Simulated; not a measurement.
# GaHGeCa, PBE: a self-consistent calculation at fixed positions

Program: an electronic-structure code (development build), plane waves with its own PAW datasets. The cell is strained, with displaced atoms. It was generated, and needn't be a real material.

## Input

Lengths are in Å, energies in eV and positions fractional. Keys for the starting density, mixing and convergence are left out.

```yaml
crystal:
  lattice:
    - [2.120392, 3.647813, -0.082025]
    - [-2.155637, 3.668161, -0.048959]
    - [-0.038232, -0.08744, 4.84075]
  atoms:
    - { symbol: Ga, position: [0.662504, 0.682493, 0.565926] }
    - { symbol: H, position: [0.678355, 0.660896, 0.935816] }
    - { symbol: Ge, position: [0.301319, 0.340037, 0.430618] }
    - { symbol: Ca, position: [0.012997, 0.952429, 0.971689] }
kpoints:
  mp_grid: { grid: [5, 5, 4], shift: [0.0, 0.0, 0.5] }
magnetization:
  spin_polarized: false
scf:
  occupations: { method: fermi_dirac }
  lower_state_search: "off"
hamiltonian:
  pseudopotentials: { kind: paw }
  xc: pbe
basis:
  ecutwfc: 420
```

## Result

- Free energy: -9912.2279 eV per cell, -2478.0570 eV per atom (its zero depends on the PAW datasets)
- Energy extrapolated to zero smearing: -9912.2241 eV per cell
- Valence electrons: 38
- k-points at the start of the run: 50
- Spin: not polarised

Electrons near each atom are the smooth valence density's integral over a sphere (radii in Å: Ga 1.40, H 0.66, Ge 1.40, Ca 1.40). The spheres may overlap, only waves up to 11 Å⁻¹ are summed, and the values aren't ionic charges.

| Atom | Electrons |
|---|---|
| Ga 1 | 12.22 |
| H 2 | 0.66 |
| Ge 3 | 13.03 |
| Ca 4 | 8.40 |

Long-wave Fourier components of the smooth valence density, as its integral over the cell times exp(-iG·r), in electrons:

| h k l | d, Å | Re | Im |
|---|---|---|---|
| 0 0 1 | 4.838 | -12.7 | 1.10 |
| 0 1 0 | 3.707 | -4.20 | 2.63 |
| 1 0 0 | 3.675 | -2.59 | -1.54 |
| 1 1 0 | 3.656 | -6.60 | 0.82 |
| 1 0 -1 | 2.972 | 19.4 | 1.10 |
| 1 1 -1 | 2.969 | 8.91 | -0.65 |
| 0 1 -1 | 2.949 | 20.2 | 0.48 |
| 0 1 1 | 2.936 | 5.57 | 3.46 |
| 1 0 1 | 2.883 | 4.93 | 1.57 |
| 1 1 1 | 2.868 | 20.8 | 1.99 |
| 0 0 2 | 2.419 | 15.5 | 2.55 |
| 1 -1 0 | 2.138 | 18.8 | 1.23 |
| 1 2 0 | 2.127 | 18.6 | 1.56 |
| 2 1 0 | 2.108 | 18.6 | 2.78 |

This state isn't known to be the ground state.
